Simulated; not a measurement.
# Au4Hf2In2Te2Na4, PBE: a self-consistent calculation at fixed positions

Program: an electronic-structure code (development build), plane waves with its own PAW datasets. The cell is a stack of two films. It was generated, and needn't be a real material.

## Input

Lengths are in Å, energies in eV and positions fractional. Keys for the starting density, mixing and convergence are left out.

```yaml
crystal:
  lattice:
    - [4.7903, -0.057881, -0.117462]
    - [2.345024, 4.110668, -0.144046]
    - [-0.408162, -0.342316, 16.708797]
  atoms:
    - { symbol: Au, position: [0.585233, 0.89922, 0.078935] }
    - { symbol: Au, position: [0.904958, 0.242729, 0.272671] }
    - { symbol: Au, position: [0.257168, 0.584572, 0.168233] }
    - { symbol: Au, position: [0.586719, 0.876214, 0.362143] }
    - { symbol: Hf, position: [0.227786, 0.591422, 0.026697] }
    - { symbol: Hf, position: [0.599059, 0.899854, 0.221819] }
    - { symbol: In, position: [0.882814, 0.263511, 0.122536] }
    - { symbol: In, position: [0.22998, 0.581598, 0.319716] }
    - { symbol: Te, position: [0.681153, 0.163679, 0.556785] }
    - { symbol: Te, position: [0.01519, 0.527581, 0.844284] }
    - { symbol: Na, position: [0.062106, 0.516914, 0.620028] }
    - { symbol: Na, position: [0.33173, 0.868766, 0.911725] }
    - { symbol: Na, position: [0.358597, 0.848838, 0.4862] }
    - { symbol: Na, position: [0.659542, 0.21299, 0.77182] }
kpoints:
  mp_grid: { grid: [4, 4, 1], shift: [0.5, 0.5, 0.0] }
magnetization:
  spin_polarized: false
scf:
  occupations: { method: fermi_dirac, width: 0.0372 }
  lower_state_search: "off"
hamiltonian:
  pseudopotentials: { kind: paw }
  xc: pbe
basis:
  ecutwfc: 420
```

## Result

- Free energy: -115141.8378 eV per cell, -8224.4170 eV per atom (its zero depends on the PAW datasets)
- Energy extrapolated to zero smearing: -115141.8285 eV per cell
- Valence electrons: 222
- k-points at the start of the run: 8
- Spin: not polarised

Electrons near each atom are the smooth valence density's integral over a sphere (radii in Å: Au 1.40, Hf 1.40, In 1.40, Te 1.40, Na 1.40). The spheres may overlap, only waves up to 11 Å⁻¹ are summed, and the values aren't ionic charges.

| Atom | Electrons |
|---|---|
| Au 1 | 18.22 |
| Au 2 | 18.09 |
| Au 3 | 18.37 |
| Au 4 | 18.09 |
| Hf 5 | 24.10 |
| Hf 6 | 24.47 |
| In 7 | 11.79 |
| In 8 | 11.70 |
| Te 9 | 14.20 |
| Te 10 | 14.21 |
| Na 11 | 8.32 |
| Na 12 | 8.47 |
| Na 13 | 8.50 |
| Na 14 | 8.27 |

Long-wave Fourier components of the smooth valence density, as its integral over the cell times exp(-iG·r), in electrons:

| h k l | d, Å | Re | Im |
|---|---|---|---|
| 0 0 1 | 16.683 | 31.8 | -70.5 |
| 0 0 2 | 8.341 | -16.2 | -19.9 |
| 0 0 3 | 5.561 | -9.00 | 13.4 |
| 1 0 0 | 4.189 | -17.9 | -1.75 |
| 0 0 4 | 4.171 | 0.88 | -39.1 |
| 0 1 0 | 4.136 | -1.22 | 27.0 |
| 1 1 0 | 4.096 | -16.4 | 23.0 |
| 1 0 -1 | 4.084 | 1.84 | -44.8 |
| 0 1 -1 | 4.054 | -41.5 | 35.8 |
| 1 0 1 | 4.042 | 11.5 | -2.16 |
| 1 1 -1 | 4.038 | 8.46 | 1.31 |
| 0 1 1 | 3.976 | 1.13 | 1.46 |
| 1 1 1 | 3.921 | -9.44 | 17.5 |
| 1 0 -2 | 3.777 | -12.9 | -29.9 |

This state isn't known to be the ground state.
